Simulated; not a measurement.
# Cr2S2, r2SCAN: a self-consistent calculation at fixed positions

Program: an electronic-structure code (development build), plane waves with its own PAW datasets. The cell is a known structure type with other elements put in, at an estimated volume. It was generated, and needn't be a real material.

## Input

Lengths are in Å, energies in eV and positions fractional. Keys for the starting density, mixing and convergence are left out.

```yaml
crystal:
  lattice:
    - [2.74642413, 2.74642413, 0.0]
    - [-2.74642413, 2.74642413, 0.0]
    - [0.0, 0.0, 5.49284826]
  atoms:
    - { symbol: Cr, position: [0.0, 0.0, 0.0], spin: 3.0 }
    - { symbol: Cr, position: [0.5, 0.5, 0.5], spin: 3.0 }
    - { symbol: S, position: [0.5, 0.0, 0.25] }
    - { symbol: S, position: [0.0, 0.5, 0.75] }
kpoints:
  mp_grid: { grid: [5, 5, 4], shift: [0.5, 0.5, 0.0] }
magnetization:
  spin_polarized: true
scf:
  occupations: { method: fermi_dirac, width: 0.0268 }
hamiltonian:
  pseudopotentials: { kind: paw }
  xc: r2scan
basis:
  ecutwfc: 500
```

## Result

- Free energy: -8579.8528 eV per cell, -2144.9632 eV per atom (its zero depends on the PAW datasets)
- Energy extrapolated to zero smearing: -8579.8492 eV per cell
- Valence electrons: 40
- k-points at the start of the run: 18
- Spin: collinear
- Total spin moment of the cell: about 8.0 μB

Electrons near each atom are the smooth valence density's integral over a sphere (radii in Å: Cr 1.40, S 1.32). The spheres may overlap, only waves up to 11 Å⁻¹ are summed, and the values aren't ionic charges. The spin moments are the program's own, from other spheres that don't overlap.

| Atom | Electrons | Spin moment, μB |
|---|---|---|
| Cr 1 | 13.22 | 3.41 |
| Cr 2 | 13.22 | 3.41 |
| S 3 | 5.53 | -0.10 |
| S 4 | 5.53 | -0.10 |

Long-wave Fourier components of the smooth valence density, as the integral over the cell of the density times exp(-iG·r), in electrons:

| h k l | d, Å | Re | Im |
|---|---|---|---|
| 0 1 1 | 3.171 | 19.4 | -5.85 |
| 0 1 -1 | 3.171 | 19.4 | 5.85 |
| 1 0 1 | 3.171 | 19.4 | 5.85 |
| 1 0 -1 | 3.171 | 19.4 | -5.85 |
| 0 0 2 | 2.746 | 13.3 | 0.00 |
| 1 1 0 | 2.746 | 13.3 | 0.00 |
| 1 -1 0 | 2.746 | 13.3 | 0.00 |
| 0 2 0 | 1.942 | 14.4 | 0.00 |
| 1 1 2 | 1.942 | 14.4 | 0.00 |
| 1 1 -2 | 1.942 | 14.4 | 0.00 |
| 1 -1 2 | 1.942 | 14.4 | 0.00 |
| 1 -1 -2 | 1.942 | 14.4 | 0.00 |
| 2 0 0 | 1.942 | 14.4 | 0.00 |
| 0 1 3 | 1.656 | 10.6 | 0.25 |

This state isn't known to be the ground state.
